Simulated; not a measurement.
# Mn2O2, PBE with spin-orbit coupling: a self-consistent calculation at fixed positions

Program: an electronic-structure code (development build), plane waves with its own PAW datasets. The cell is a known structure type with other elements put in, at an estimated volume. It was generated, and needn't be a real material.

## Input

Lengths are in Å, energies in eV and positions fractional. Keys for the starting density, mixing and convergence are left out.

```yaml
crystal:
  lattice:
    - [2.383891, 1.745363, 0.0]
    - [2.383891, -1.745363, 0.0]
    - [0.844726, 0.0, -5.153575]
  atoms:
    - { symbol: Mn, position: [0.5, 0.0, 0.0], spin: 3.6, spin_axis: [-0.70778, -0.34742, 0.6151] }
    - { symbol: Mn, position: [0.0, 0.5, 0.5], spin: 3.6, spin_axis: [0.54742, 0.28062, 0.7884] }
    - { symbol: O, position: [0.4281, 0.5719, 0.75] }
    - { symbol: O, position: [0.5719, 0.4281, 0.25] }
kpoints:
  mp_grid: { grid: [6, 6, 4], shift: [0.0, 0.0, 0.5] }
magnetization:
  noncollinear: true
  spin_orbit: true
scf:
  occupations: { method: cold, width: 0.2686 }
hamiltonian:
  pseudopotentials: { kind: paw_fr }
  xc: pbe
basis:
  ecutwfc: 420
```

## Result

The moments were held by a constraint that the input above leaves out: spin_locking {"lock_directions": true}.

- Free energy: -8932.6770 eV per cell, -2233.1692 eV per atom (its zero depends on the PAW datasets)
- Energy extrapolated to zero smearing: -8932.6752 eV per cell
- Valence electrons: 42
- k-points at the start of the run: 72
- Spin: spinor wavefunctions
- Total spin moment of the cell: about (-0.6, -0.2, 5.2) μB

Electrons near each atom are the smooth valence density's integral over a sphere (radii in Å: Mn 1.40, O 0.95). The spheres may overlap, only waves up to 11 Å⁻¹ are summed, and the values aren't ionic charges. The spin moments are the program's own, under a smooth weight round each atom that overlaps its neighbours', so an atom can show some of a neighbour's spin and they needn't add up to the total.

| Atom | Electrons | Spin moment (x, y, z), μB |
|---|---|---|
| Mn 1 | 14.80 | -2.30, -1.13, 2.02 |
| Mn 2 | 14.80 | 1.77, 0.91, 2.58 |
| O 3 | 5.75 | -0.05, -0.02, 0.45 |
| O 4 | 5.75 | -0.05, -0.02, 0.45 |

Long-wave Fourier components of the smooth valence density, as its integral over the cell times exp(-iG·r), in electrons:

| h k l | d, Å | Re | Im |
|---|---|---|---|
| 0 1 0 | 2.803 | -7.55 | 0.00 |
| 1 0 0 | 2.803 | -7.55 | 0.00 |
| 0 0 2 | 2.577 | 10.9 | 0.00 |
| 0 1 1 | 2.569 | 15.2 | 0.00 |
| 1 0 1 | 2.569 | -15.2 | 0.00 |
| 0 1 -1 | 2.369 | 20.8 | 0.00 |
| 1 0 -1 | 2.369 | -20.8 | 0.00 |
| 1 1 0 | 2.353 | -10.1 | 0.00 |
| 0 1 2 | 1.995 | 5.50 | 0.00 |
| 1 0 2 | 1.995 | 5.50 | 0.00 |
| 1 1 2 | 1.897 | -19.9 | 0.00 |
| 0 1 -2 | 1.812 | 4.75 | 0.00 |
| 1 0 -2 | 1.812 | 4.75 | 0.00 |
| 1 -1 0 | 1.745 | -9.92 | 0.00 |
